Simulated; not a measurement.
# GaC3N3, a composed functional: a self-consistent calculation at fixed positions

Program: an electronic-structure code (development build), plane waves with its own PAW datasets. The system is an isolated atom, molecule or cluster in a periodic box.

## Input

Lengths are in Å, energies in eV and positions fractional. Keys for the starting density, mixing and convergence are left out.

```yaml
crystal:
  lattice:
    - [16.472814, 0.0, 0.0]
    - [0.0, 14.416502, 0.0]
    - [0.0, 0.0, 16.273732]
  atoms:
    - { symbol: Ga, position: [0.543689151, 0.415274786, 0.471949355] }
    - { symbol: C, position: [0.573725909, 0.522748213, 0.405084593] }
    - { symbol: "N", position: [0.584322048, 0.584725214, 0.367881791] }
    - { symbol: C, position: [0.43734141, 0.43030439, 0.501250677] }
    - { symbol: "N", position: [0.36343576, 0.440276536, 0.52186365] }
    - { symbol: C, position: [0.604895812, 0.438730246, 0.575228767] }
    - { symbol: "N", position: [0.63656424, 0.446459596, 0.632118209] }
kpoints:
  mp_grid: { grid: [1, 1, 1], shift: [0.0, 0.0, 0.0] }
magnetization:
  spin_polarized: false
scf:
  occupations: { method: fermi_dirac }
  lower_state_search: "off"
hamiltonian:
  pseudopotentials: { kind: paw }
  xc: { exchange: r2scan, correlation: pbe }
basis:
  ecutwfc: 500
```

## Result

- Free energy: -5691.7078 eV per cell, -813.1011 eV per atom (its zero depends on the PAW datasets)
- Energy extrapolated to zero smearing: -5691.7078 eV per cell
- Valence electrons: 40
- k-points at the start of the run: 1
- Spin: not polarised

Electrons near each atom are the smooth valence density's integral over a sphere (radii in Å: Ga 1.40, C 1.06, N 1.02). The spheres may overlap, only waves up to 11 Å⁻¹ are summed, and the values aren't ionic charges.

| Atom | Electrons |
|---|---|
| Ga 1 | 12.47 |
| C 2 | 4.93 |
| N 3 | 5.41 |
| C 4 | 4.35 |
| N 5 | 4.92 |
| C 6 | 5.03 |
| N 7 | 5.48 |

Long-wave Fourier components of the smooth valence density, as its integral over the cell times exp(-iG·r), in electrons:

| h k l | d, Å | Re | Im |
|---|---|---|---|
| 1 0 0 | 16.473 | -33.1 | 8.59 |
| 0 0 1 | 16.274 | -34.6 | -1.76 |
| 0 1 0 | 14.416 | -35.5 | -9.57 |
| 1 0 1 | 11.577 | 28.9 | -2.93 |
| 1 0 -1 | 11.577 | 28.9 | -8.61 |
| 1 1 0 | 10.849 | 29.4 | 0.35 |
| 1 -1 0 | 10.849 | 29.1 | -15.6 |
| 0 1 1 | 10.791 | 34.0 | 10.9 |
| 0 1 -1 | 10.791 | 27.3 | 8.25 |
| 1 1 1 | 9.027 | -27.9 | -3.39 |
| 1 1 -1 | 9.027 | -23.4 | -2.60 |
| 1 -1 1 | 9.027 | -22.9 | 8.91 |
| 1 -1 -1 | 9.027 | -27.9 | 17.5 |
| 2 0 0 | 8.236 | 16.7 | -14.4 |

This state isn't known to be the ground state.
